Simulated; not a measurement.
# Cs2Cl6YRb, PBE: a self-consistent calculation at fixed positions

Program: an electronic-structure code (development build), plane waves with its own PAW datasets. The cell is a known structure type with other elements put in, then strained and with its atoms displaced. It was generated, and needn't be a real material.

## Input

Lengths are in Å, energies in eV and positions fractional. Keys for the starting density, mixing and convergence are left out.

```yaml
crystal:
  lattice:
    - [-0.030256, 5.263473, 5.303618]
    - [5.675546, -0.205041, 5.478403]
    - [5.718796, 5.481507, -0.24829]
  atoms:
    - { symbol: Cs, position: [0.245343, 0.245372, 0.26134] }
    - { symbol: Cs, position: [0.749117, 0.756439, 0.752509] }
    - { symbol: Cl, position: [0.781632, 0.241554, 0.221988] }
    - { symbol: Cl, position: [0.223411, 0.762313, 0.231072] }
    - { symbol: Cl, position: [0.214364, 0.79192, 0.776156] }
    - { symbol: Cl, position: [0.796095, 0.208861, 0.778248] }
    - { symbol: Cl, position: [0.216859, 0.240048, 0.784982] }
    - { symbol: Cl, position: [0.786207, 0.772147, 0.234916] }
    - { symbol: "Y", position: [0.005911, 0.001995, 0.99966] }
    - { symbol: Rb, position: [0.480946, 0.522768, 0.492579] }
kpoints:
  mp_grid: { grid: [3, 3, 3], shift: [0.5, 0.5, 0.0] }
magnetization:
  spin_polarized: false
scf:
  occupations: { method: fermi_dirac }
  lower_state_search: "off"
hamiltonian:
  pseudopotentials: { kind: paw }
  xc: pbe
total_charge: 1
basis:
  ecutwfc: 420
```

## Result

- Free energy: -24956.9770 eV per cell, -2495.6977 eV per atom (its zero depends on the PAW datasets)
- Energy extrapolated to zero smearing: -24956.8293 eV per cell
- Valence electrons: 79
- k-points at the start of the run: 14
- Spin: not polarised

Electrons near each atom are the smooth valence density's integral over a sphere (radii in Å: Cs 1.40, Cl 1.28, Y 1.40, Rb 1.40). The spheres may overlap, only waves up to 11 Å⁻¹ are summed, and the values aren't ionic charges.

| Atom | Electrons |
|---|---|
| Cs 1 | 6.65 |
| Cs 2 | 6.65 |
| Cl 3 | 6.17 |
| Cl 4 | 6.23 |
| Cl 5 | 6.22 |
| Cl 6 | 6.24 |
| Cl 7 | 6.21 |
| Cl 8 | 6.21 |
| Y 9 | 9.16 |
| Rb 10 | 7.49 |

Long-wave Fourier components of the smooth valence density, as its integral over the cell times exp(-iG·r), in electrons:

| h k l | d, Å | Re | Im |
|---|---|---|---|
| 0 0 1 | 6.625 | 7.10 | -0.48 |
| 0 1 0 | 6.558 | 7.37 | 0.85 |
| 1 0 0 | 6.275 | 9.71 | -1.35 |
| 1 1 1 | 6.231 | 7.16 | -0.93 |
| 0 1 1 | 5.712 | 15.0 | 0.52 |
| 1 1 0 | 5.503 | 14.9 | -0.92 |
| 1 0 1 | 5.463 | 15.1 | 1.51 |
| 0 1 -1 | 4.035 | 12.9 | -3.23 |
| 1 0 -1 | 3.989 | 13.4 | -0.15 |
| 1 1 2 | 3.951 | 12.8 | -1.23 |
| 1 -1 0 | 3.945 | 13.3 | 2.04 |
| 1 2 1 | 3.937 | 12.8 | 2.58 |
| 2 1 1 | 3.736 | 12.7 | 0.93 |
| 0 1 2 | 3.458 | 0.13 | 0.33 |

This state isn't known to be the ground state.
